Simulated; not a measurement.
# Cu2H2Sr, a composed functional: a self-consistent calculation at fixed positions

Program: an electronic-structure code (development build), plane waves with its own PAW datasets. The cell is a known structure type with other elements put in, at an estimated volume. It was generated, and needn't be a real material.

## Input

Lengths are in Å, energies in eV and positions fractional. Keys for the starting density, mixing and convergence are left out.

```yaml
crystal:
  lattice:
    - [0.0, 3.886286, 0.0]
    - [3.886286, 0.0, 0.0]
    - [1.943143, 1.943143, -4.626531]
  atoms:
    - { symbol: Cu, position: [0.75, 0.25, 0.5] }
    - { symbol: Cu, position: [0.25, 0.75, 0.5] }
    - { symbol: H, position: [0.379, 0.379, 0.242] }
    - { symbol: H, position: [0.621, 0.621, 0.758] }
    - { symbol: Sr, position: [0.0, 0.0, 0.0] }
kpoints:
  mp_grid: { grid: [5, 5, 4], shift: [0.5, 0.5, 0.5] }
magnetization:
  spin_polarized: false
scf:
  occupations: { method: methfessel_paxton, width: 0.0802 }
  lower_state_search: "off"
hamiltonian:
  pseudopotentials: { kind: paw }
  xc: { exchange: r2scan, correlation: pbesol }
basis:
  ecutwfc: 500
```

## Result

- Free energy: -16863.7490 eV per cell, -3372.7498 eV per atom (its zero depends on the PAW datasets)
- Energy extrapolated to zero smearing: -16863.7490 eV per cell
- Valence electrons: 50
- k-points at the start of the run: 30
- Spin: not polarised

Electrons near each atom are the smooth valence density's integral over a sphere (radii in Å: Cu 1.40, H 0.66, Sr 1.40). The spheres may overlap, only waves up to 11 Å⁻¹ are summed, and the values aren't ionic charges.

| Atom | Electrons |
|---|---|
| Cu 1 | 18.41 |
| Cu 2 | 18.41 |
| H 3 | 0.54 |
| H 4 | 0.54 |
| Sr 5 | 8.16 |

Long-wave Fourier components of the smooth valence density, as its integral over the cell times exp(-iG·r), in electrons:

| h k l | d, Å | Re | Im |
|---|---|---|---|
| 0 0 1 | 4.627 | -26.8 | 0.00 |
| 0 1 0 | 3.583 | 4.44 | 0.00 |
| 0 1 1 | 3.583 | 4.44 | 0.00 |
| 1 0 0 | 3.583 | 4.44 | 0.00 |
| 1 0 1 | 3.583 | 4.44 | 0.00 |
| 1 1 1 | 2.748 | -22.6 | 0.00 |
| 1 -1 0 | 2.748 | -22.6 | 0.00 |
| 0 1 2 | 2.416 | 4.08 | 0.00 |
| 0 1 -1 | 2.416 | 4.09 | 0.00 |
| 1 0 2 | 2.416 | 4.08 | 0.00 |
| 1 0 -1 | 2.416 | 4.09 | 0.00 |
| 1 1 0 | 2.363 | 29.1 | 0.00 |
| 1 1 2 | 2.363 | 29.1 | 0.00 |
| 1 -1 1 | 2.363 | 29.1 | 0.00 |

This state isn't known to be the ground state.
